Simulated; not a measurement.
# Pd2SnLu, ωPBEh: a self-consistent calculation at fixed positions

Program: an electronic-structure code (development build), plane waves with its own PAW datasets. The cell is a known structure type with other elements put in, at an estimated volume. It was generated, and needn't be a real material.

## Input

Lengths are in Å, energies in eV and positions fractional. Keys for the starting density, mixing and convergence are left out.

```yaml
crystal:
  lattice:
    - [0.0, 3.33052, 3.33052]
    - [3.33052, 0.0, 3.33052]
    - [3.33052, 3.33052, 0.0]
  atoms:
    - { symbol: Pd, position: [0.25, 0.25, 0.25] }
    - { symbol: Pd, position: [0.75, 0.75, 0.75] }
    - { symbol: Sn, position: [0.0, 0.0, 0.0] }
    - { symbol: Lu, position: [0.5, 0.5, 0.5] }
kpoints:
  mp_grid: { grid: [3, 3, 3], shift: [0, 0, 0] }
magnetization:
  spin_polarized: false
scf:
  occupations: { method: fermi_dirac }
hamiltonian:
  pseudopotentials: { kind: paw }
  xc: wpbeh
basis:
  ecutwfc: 420
```

## Result

The hybrid ran on the mesh above. Its free energy and density were then corrected to a 5×5×5 mesh, by adding the change that a PBE run showed between the two meshes.

- Free energy: -34698.1832 eV per cell, -8674.5458 eV per atom (its zero depends on the PAW datasets)
- Valence electrons: 75
- k-points at the start of the run: 4
- Spin: not polarised

Electrons near each atom are the smooth valence density's integral over a sphere (radii in Å: Pd 1.40, Sn 1.40, Lu 1.40). The spheres may overlap, only waves up to 11 Å⁻¹ are summed, and the values aren't ionic charges.

| Atom | Electrons |
|---|---|
| Pd 1 | 17.42 |
| Pd 2 | 17.42 |
| Sn 3 | 12.34 |
| Lu 4 | 22.92 |

Long-wave Fourier components of the smooth valence density, as its integral over the cell times exp(-iG·r), in electrons:

| h k l | d, Å | Re | Im |
|---|---|---|---|
| 0 0 1 | 3.846 | -9.61 | 0.00 |
| 0 1 0 | 3.846 | -9.61 | 0.00 |
| 1 0 0 | 3.846 | -9.61 | 0.00 |
| 1 1 1 | 3.846 | -9.61 | 0.00 |
| 0 1 1 | 3.330 | 1.76 | 0.00 |
| 1 0 1 | 3.330 | 1.76 | 0.00 |
| 1 1 0 | 3.330 | 1.76 | 0.00 |
| 0 1 -1 | 2.355 | 39.4 | 0.00 |
| 1 0 -1 | 2.355 | 39.4 | 0.00 |
| 1 1 2 | 2.355 | 39.4 | 0.00 |
| 1 -1 0 | 2.355 | 39.4 | 0.00 |
| 1 2 1 | 2.355 | 39.4 | 0.00 |
| 2 1 1 | 2.355 | 39.4 | 0.00 |
| 0 1 2 | 2.008 | -7.37 | 0.00 |

This state isn't known to be the ground state.
